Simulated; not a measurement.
# Pr4Fe4Si8, PBEsol: a self-consistent calculation at fixed positions

Program: an electronic-structure code (development build), plane waves with its own PAW datasets. The cell is a slab in vacuum. It was generated, and needn't be a real material.

## Input

Lengths are in Å, energies in eV and positions fractional. Keys for the starting density, mixing and convergence are left out.

```yaml
crystal:
  lattice:
    - [5.594377, 0.0, 0.0]
    - [-1.725409, -8.374077, 0.0]
    - [0.0, 0.0, 21.88039255]
  atoms:
    - { symbol: Pr, position: [0.676127, 0.787742, 0.39733137] }
    - { symbol: Pr, position: [0.147313, 0.862098, 0.52080901] }
    - { symbol: Pr, position: [0.003897, 0.249796, 0.42244898] }
    - { symbol: Pr, position: [0.525834, 0.344754, 0.55769641] }
    - { symbol: Fe, position: [0.327626, 0.544145, 0.48446834] }
    - { symbol: Fe, position: [0.802169, 0.608601, 0.61152434] }
    - { symbol: Fe, position: [0.783237, 0.565106, 0.47859847] }
    - { symbol: Fe, position: [0.367295, 0.622162, 0.60609801] }
    - { symbol: Si, position: [0.435645, 0.115764, 0.43741648] }
    - { symbol: Si, position: [0.978426, 0.167299, 0.5708966] }
    - { symbol: Si, position: [0.183791, 0.96871, 0.38847566] }
    - { symbol: Si, position: [0.636071, 0.987387, 0.51397074] }
    - { symbol: Si, position: [0.496542, 0.380386, 0.4232807] }
    - { symbol: Si, position: [0.075736, 0.442999, 0.55438457] }
    - { symbol: Si, position: [0.10187, 0.66629, 0.40460292] }
    - { symbol: Si, position: [0.643937, 0.69545, 0.5414557] }
kpoints:
  mp_grid: { grid: [4, 2, 1], shift: [0.5, 0.5, 0.0] }
magnetization:
  spin_polarized: false
scf:
  occupations: { method: fermi_dirac }
  lower_state_search: "off"
hamiltonian:
  pseudopotentials: { kind: paw }
  xc: pbesol
efield:
  axis: 3
  dipole_correction: true
basis:
  ecutwfc: 420
```

## Result

- Free energy: -50128.1631 eV per cell, -3133.0102 eV per atom (its zero depends on the PAW datasets)
- Energy extrapolated to zero smearing: -50127.2764 eV per cell
- Valence electrons: 148
- k-points at the start of the run: 4
- Spin: not polarised

Electrons near each atom are the smooth valence density's integral over a sphere (radii in Å: Pr 1.40, Fe 1.40, Si 1.40). The spheres may overlap, only waves up to 11 Å⁻¹ are summed, and the values aren't ionic charges.

| Atom | Electrons |
|---|---|
| Pr 1 | 10.48 |
| Pr 2 | 10.51 |
| Pr 3 | 10.47 |
| Pr 4 | 10.62 |
| Fe 5 | 16.27 |
| Fe 6 | 15.82 |
| Fe 7 | 16.29 |
| Fe 8 | 15.82 |
| Si 9 | 3.92 |
| Si 10 | 3.21 |
| Si 11 | 3.63 |
| Si 12 | 3.39 |
| Si 13 | 3.66 |
| Si 14 | 3.81 |
| Si 15 | 3.31 |
| Si 16 | 4.77 |

Long-wave Fourier components of the smooth valence density, as the integral over the cell of the density times exp(-iG·r), in electrons:

| h k l | d, Å | Re | Im |
|---|---|---|---|
| 0 0 1 | 21.880 | -130 | 5.27 |
| 0 0 2 | 10.940 | 86.0 | -7.84 |
| 0 1 0 | 8.374 | -45.3 | 27.7 |
| 0 1 1 | 7.821 | 33.4 | -37.9 |
| 0 1 -1 | 7.821 | 47.4 | -7.47 |
| 0 0 3 | 7.293 | -34.5 | 5.86 |
| 0 1 2 | 6.650 | -16.9 | 32.5 |
| 0 1 -2 | 6.650 | -38.5 | -11.3 |
| 0 1 3 | 5.500 | 3.19 | -14.6 |
| 0 1 -3 | 5.500 | 22.1 | 18.0 |
| 1 0 0 | 5.479 | -7.37 | 4.41 |
| 0 0 4 | 5.470 | -4.21 | 0.73 |
| 1 0 1 | 5.315 | 6.91 | -8.25 |
| 1 0 -1 | 5.315 | 6.27 | 2.85 |

This state isn't known to be the ground state. Spin polarisation was switched off, and a magnetic state may lie much lower.
